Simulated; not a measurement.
# Ga4H4Sr2, r2SCAN: a self-consistent calculation at fixed positions

Program: an electronic-structure code (development build), plane waves with its own PAW datasets. The cell is strained, with displaced atoms. It was generated, and needn't be a real material.

## Input

Lengths are in Å, energies in eV and positions fractional. Keys for the starting density, mixing and convergence are left out.

```yaml
crystal:
  lattice:
    - [6.653122, 3.869286, 0.01385]
    - [-2.218314, 3.870337, -0.041529]
    - [0.029617, -0.034192, 4.708761]
  atoms:
    - { symbol: Ga, position: [0.162573, 0.505601, 0.456356] }
    - { symbol: Ga, position: [0.668798, 0.995748, 0.464904] }
    - { symbol: Ga, position: [0.337886, 0.998326, 0.540829] }
    - { symbol: Ga, position: [0.836877, 0.495467, 0.539385] }
    - { symbol: H, position: [0.168055, 0.504215, 0.093941] }
    - { symbol: H, position: [0.663834, 0.00451, 0.106195] }
    - { symbol: H, position: [0.33723, 0.007913, 0.885904] }
    - { symbol: H, position: [0.833707, 0.4994, 0.891772] }
    - { symbol: Sr, position: [0.000686, 0.994808, 0.001021] }
    - { symbol: Sr, position: [0.501495, 0.500866, 0.995986] }
kpoints:
  mp_grid: { grid: [3, 4, 4], shift: [0.0, 0.5, 0.0] }
magnetization:
  spin_polarized: false
scf:
  occupations: { method: cold, width: 0.045 }
  lower_state_search: "off"
hamiltonian:
  pseudopotentials: { kind: paw }
  xc: r2scan
basis:
  ecutwfc: 500
```

## Result

- Free energy: -22340.2148 eV per cell, -2234.0215 eV per atom (its zero depends on the PAW datasets)
- Energy extrapolated to zero smearing: -22340.2148 eV per cell
- Valence electrons: 76
- k-points at the start of the run: 24
- Spin: not polarised

Electrons near each atom are the smooth valence density's integral over a sphere (radii in Å: Ga 1.40, H 0.66, Sr 1.40). The spheres may overlap, only waves up to 11 Å⁻¹ are summed, and the values aren't ionic charges.

| Atom | Electrons |
|---|---|
| Ga 1 | 12.18 |
| Ga 2 | 12.20 |
| Ga 3 | 12.23 |
| Ga 4 | 12.24 |
| H 5 | 0.67 |
| H 6 | 0.67 |
| H 7 | 0.69 |
| H 8 | 0.68 |
| Sr 9 | 7.98 |
| Sr 10 | 7.98 |

Long-wave Fourier components of the smooth valence density, as the integral over the cell of the density times exp(-iG·r), in electrons:

| h k l | d, Å | Re | Im |
|---|---|---|---|
| 1 0 0 | 7.696 | 0.30 | 0.32 |
| 0 0 1 | 4.708 | -26.4 | 0.32 |
| 0 1 0 | 4.460 | 0.01 | 0.68 |
| 1 0 1 | 4.023 | -0.52 | -0.96 |
| 1 0 -1 | 4.010 | 0.07 | 0.25 |
| 1 1 0 | 3.870 | -10.6 | 0.17 |
| 1 -1 0 | 3.849 | -11.4 | 0.07 |
| 2 0 0 | 3.848 | -9.23 | 0.24 |
| 0 1 -1 | 3.269 | -0.38 | -0.63 |
| 0 1 1 | 3.208 | 0.05 | 0.15 |
| 1 1 -1 | 3.011 | 16.6 | 0.17 |
| 1 -1 1 | 3.006 | 35.7 | -0.55 |
| 2 0 1 | 2.985 | 15.2 | -0.34 |
| 2 0 -1 | 2.974 | 34.0 | -0.65 |

This state isn't known to be the ground state.
